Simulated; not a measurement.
# Co3Se4, a composed functional: a self-consistent calculation at fixed positions

Program: an electronic-structure code (development build), plane waves with its own PAW datasets. The cell is strained, with displaced atoms. It was generated, and needn't be a real material.

## Input

Lengths are in Å, energies in eV and positions fractional. Keys for the starting density, mixing and convergence are left out.

```yaml
crystal:
  lattice:
    - [0.023754, 3.659504, -0.067215]
    - [2.952637, -1.910585, 5.487333]
    - [3.268421, 0.121087, -5.468999]
  atoms:
    - { symbol: Co, position: [0.577857, 0.026682, 0.542631] }
    - { symbol: Co, position: [0.747348, 0.480383, 0.79964] }
    - { symbol: Co, position: [0.324658, 0.507499, 0.296788] }
    - { symbol: Se, position: [0.551284, 0.296799, 0.329849] }
    - { symbol: Se, position: [0.371512, 0.814861, 0.753121] }
    - { symbol: Se, position: [0.188704, 0.337008, 0.829015] }
    - { symbol: Se, position: [0.788977, 0.720067, 0.190753] }
kpoints:
  mp_grid: { grid: [5, 4, 4], shift: [0.5, 0.5, 0.5] }
magnetization:
  spin_polarized: false
scf:
  occupations: { method: fermi_dirac }
  lower_state_search: "off"
hamiltonian:
  pseudopotentials: { kind: paw }
  xc:
    exchange: { pbe: { weight: 1.0, kappa: 1.089, mu: 0.1295 } }
    correlation: pbesol
basis:
  ecutwfc: 420
```

## Result

- Free energy: -37002.1815 eV per cell, -5286.0259 eV per atom (its zero depends on the PAW datasets)
- Energy extrapolated to zero smearing: -37002.0559 eV per cell
- Valence electrons: 115
- k-points at the start of the run: 40
- Spin: not polarised

Electrons near each atom are the smooth valence density's integral over a sphere (radii in Å: Co 1.39, Se 1.40). The spheres may overlap, only waves up to 11 Å⁻¹ are summed, and the values aren't ionic charges.

| Atom | Electrons |
|---|---|
| Co 1 | 16.61 |
| Co 2 | 17.63 |
| Co 3 | 17.51 |
| Se 4 | 15.51 |
| Se 5 | 14.88 |
| Se 6 | 15.63 |
| Se 7 | 15.35 |

Long-wave Fourier components of the smooth valence density, as the integral over the cell of the density times exp(-iG·r), in electrons:

| h k l | d, Å | Re | Im |
|---|---|---|---|
| 0 0 1 | 5.482 | -9.23 | 5.01 |
| 0 1 -1 | 5.458 | -19.0 | -1.68 |
| 0 1 0 | 5.342 | -23.7 | -2.45 |
| 1 -1 0 | 3.469 | -2.22 | -0.03 |
| 1 0 0 | 3.452 | -30.2 | 3.61 |
| 1 -1 1 | 3.225 | 13.2 | -27.0 |
| 0 1 -2 | 3.184 | 10.5 | 18.9 |
| 1 0 -1 | 3.120 | 15.0 | -6.44 |
| 0 1 1 | 3.115 | -12.6 | 13.7 |
| 0 2 -1 | 3.102 | 4.73 | -2.63 |
| 1 -2 1 | 2.766 | -36.9 | -7.36 |
| 1 0 1 | 2.756 | 23.6 | 3.55 |
| 0 0 2 | 2.741 | -38.1 | 18.2 |
| 0 2 -2 | 2.729 | 29.6 | -20.2 |

This state isn't known to be the ground state. Spin polarisation was switched off, and a magnetic state may lie much lower.
